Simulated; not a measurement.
# Fe2V2O8, a composed functional: a self-consistent calculation at fixed positions

Program: an electronic-structure code (development build), plane waves with its own PAW datasets. The cell is a known structure type with other elements put in, at an estimated volume. It was generated, and needn't be a real material.

## Input

Lengths are in Å, energies in eV and positions fractional. Keys for the starting density, mixing and convergence are left out.

```yaml
crystal:
  lattice:
    - [2.82809928, 4.28029624, 0.0]
    - [2.82809928, -4.28029624, 0.0]
    - [0.0, 0.0, -6.60135793]
  atoms:
    - { symbol: Fe, position: [0.0, 0.0, 0.0] }
    - { symbol: Fe, position: [0.0, 0.0, 0.5] }
    - { symbol: V, position: [0.36038, 0.63962, 0.75] }
    - { symbol: V, position: [0.63962, 0.36038, 0.25] }
    - { symbol: O, position: [0.2474, 0.7526, 0.9586] }
    - { symbol: O, position: [0.7526, 0.2474, 0.4586] }
    - { symbol: O, position: [0.7526, 0.2474, 0.0414] }
    - { symbol: O, position: [0.2474, 0.7526, 0.5414] }
    - { symbol: O, position: [0.7188, 0.7738, 0.75] }
    - { symbol: O, position: [0.2812, 0.2262, 0.25] }
    - { symbol: O, position: [0.7738, 0.7188, 0.25] }
    - { symbol: O, position: [0.2262, 0.2812, 0.75] }
kpoints:
  mp_grid: { grid: [4, 4, 3], shift: [0.5, 0.5, 0.5] }
magnetization:
  spin_polarized: false
scf:
  occupations: { method: fermi_dirac, width: 0.0112 }
  lower_state_search: "off"
hamiltonian:
  pseudopotentials: { kind: paw }
  xc: { exchange: r2scan, correlation: pbesol }
basis:
  ecutwfc: 500
```

## Result

- Free energy: -19378.5089 eV per cell, -1614.8757 eV per atom (its zero depends on the PAW datasets)
- Energy extrapolated to zero smearing: -19378.5058 eV per cell
- Valence electrons: 106
- k-points at the start of the run: 12
- Spin: not polarised

Electrons near each atom are the smooth valence density's integral over a sphere (radii in Å: Fe 1.40, V 1.40, O 0.95). The spheres may overlap, only waves up to 11 Å⁻¹ are summed, and the values aren't ionic charges.

| Atom | Electrons |
|---|---|
| Fe 1 | 15.07 |
| Fe 2 | 15.07 |
| V 3 | 15.08 |
| V 4 | 15.08 |
| O 5 | 5.69 |
| O 6 | 5.69 |
| O 7 | 5.69 |
| O 8 | 5.69 |
| O 9 | 5.73 |
| O 10 | 5.73 |
| O 11 | 5.73 |
| O 12 | 5.73 |

Long-wave Fourier components of the smooth valence density, as its integral over the cell times exp(-iG·r), in electrons:

| h k l | d, Å | Re | Im |
|---|---|---|---|
| 0 1 0 | 4.719 | 13.6 | 0.00 |
| 1 0 0 | 4.719 | 13.6 | 0.00 |
| 1 -1 0 | 4.280 | 21.0 | 0.00 |
| 0 1 1 | 3.839 | -19.7 | 0.00 |
| 0 1 -1 | 3.839 | 19.7 | 0.00 |
| 1 0 1 | 3.839 | 19.7 | 0.00 |
| 1 0 -1 | 3.839 | -19.7 | 0.00 |
| 1 -1 1 | 3.591 | -24.2 | 0.00 |
| 1 -1 -1 | 3.591 | 24.2 | 0.00 |
| 0 0 2 | 3.301 | 3.60 | 0.00 |
| 1 1 0 | 2.828 | 37.2 | 0.00 |
| 0 1 2 | 2.705 | 31.5 | 0.00 |
| 0 1 -2 | 2.705 | 31.5 | 0.00 |
| 1 0 2 | 2.705 | 31.5 | 0.00 |

This state isn't known to be the ground state.
